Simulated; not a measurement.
# TlHgN3O6AlCl3Cs, r2SCAN: a self-consistent calculation at fixed positions

Program: an electronic-structure code (development build), plane waves with its own PAW datasets. The cell is a stack of two films. It was generated, and needn't be a real material.

## Input

Lengths are in Å, energies in eV and positions fractional. Keys for the starting density, mixing and convergence are left out.

```yaml
crystal:
  lattice:
    - [5.378061, 0.015666, -0.01387]
    - [0.015666, 5.407376, -0.00883]
    - [-0.029938, -0.019059, 11.334259]
  atoms:
    - { symbol: Tl, position: [0.805966, 0.952781, 0.283119] }
    - { symbol: Hg, position: [0.328593, 0.455362, 0.057754] }
    - { symbol: "N", position: [0.336466, 0.934112, 0.058693] }
    - { symbol: "N", position: [0.335052, 0.420904, 0.295373] }
    - { symbol: "N", position: [0.826805, 0.44158, 0.051063] }
    - { symbol: O, position: [0.327914, 0.93342, 0.391377] }
    - { symbol: O, position: [0.301342, 0.94094, 0.184006] }
    - { symbol: O, position: [0.083986, 0.472148, 0.290397] }
    - { symbol: O, position: [0.562509, 0.463764, 0.286193] }
    - { symbol: O, position: [0.811641, 0.178416, 0.055786] }
    - { symbol: O, position: [0.854751, 0.726355, 0.052783] }
    - { symbol: Al, position: [0.389763, 0.029339, 0.614616] }
    - { symbol: Cl, position: [0.38522, 0.029632, 0.849512] }
    - { symbol: Cl, position: [0.870636, 0.022513, 0.62771] }
    - { symbol: Cl, position: [0.38233, 0.517104, 0.626439] }
    - { symbol: Cs, position: [0.851534, 0.526806, 0.847147] }
kpoints:
  mp_grid: { grid: [4, 4, 2], shift: [0.0, 0.0, 0.5] }
magnetization:
  spin_polarized: false
scf:
  occupations: { method: fermi_dirac, width: 0.052 }
  lower_state_search: "off"
hamiltonian:
  pseudopotentials: { kind: paw }
  xc: r2scan
basis:
  ecutwfc: 500
```

## Result

- Free energy: -39308.6425 eV per cell, -2456.7902 eV per atom (its zero depends on the PAW datasets)
- Energy extrapolated to zero smearing: -39308.5872 eV per cell
- Valence electrons: 117
- k-points at the start of the run: 16
- Spin: not polarised

Electrons near each atom are the smooth valence density's integral over a sphere (radii in Å: Tl 1.40, Hg 1.40, N 1.02, O 0.95, Al 1.40, Cl 1.28, Cs 1.40). The spheres may overlap, only waves up to 11 Å⁻¹ are summed, and the values aren't ionic charges.

| Atom | Electrons |
|---|---|
| Tl 1 | 11.06 |
| Hg 2 | 18.46 |
| N 3 | 4.56 |
| N 4 | 5.48 |
| N 5 | 4.90 |
| O 6 | 5.29 |
| O 7 | 5.54 |
| O 8 | 5.58 |
| O 9 | 5.81 |
| O 10 | 5.53 |
| O 11 | 5.45 |
| Al 12 | 1.35 |
| Cl 13 | 6.15 |
| Cl 14 | 6.17 |
| Cl 15 | 6.16 |
| Cs 16 | 6.78 |

Long-wave Fourier components of the smooth valence density, as its integral over the cell times exp(-iG·r), in electrons:

| h k l | d, Å | Re | Im |
|---|---|---|---|
| 0 0 1 | 11.334 | 26.5 | -27.7 |
| 0 0 2 | 5.667 | -1.31 | -12.4 |
| 0 1 0 | 5.407 | -8.00 | -1.37 |
| 1 0 0 | 5.378 | -8.14 | -9.66 |
| 0 1 -1 | 4.887 | -15.8 | -5.68 |
| 0 1 1 | 4.874 | -13.7 | -1.93 |
| 1 0 -1 | 4.869 | 4.46 | -4.72 |
| 1 0 1 | 4.849 | -6.23 | -0.86 |
| 0 1 -2 | 3.919 | -6.05 | -8.63 |
| 1 0 -2 | 3.911 | 2.66 | -6.42 |
| 0 1 2 | 3.906 | -10.8 | 3.90 |
| 1 0 2 | 3.891 | -6.08 | -4.48 |
| 1 1 0 | 3.824 | 2.89 | 12.6 |
| 1 -1 0 | 3.802 | 6.35 | 7.10 |

This state isn't known to be the ground state.
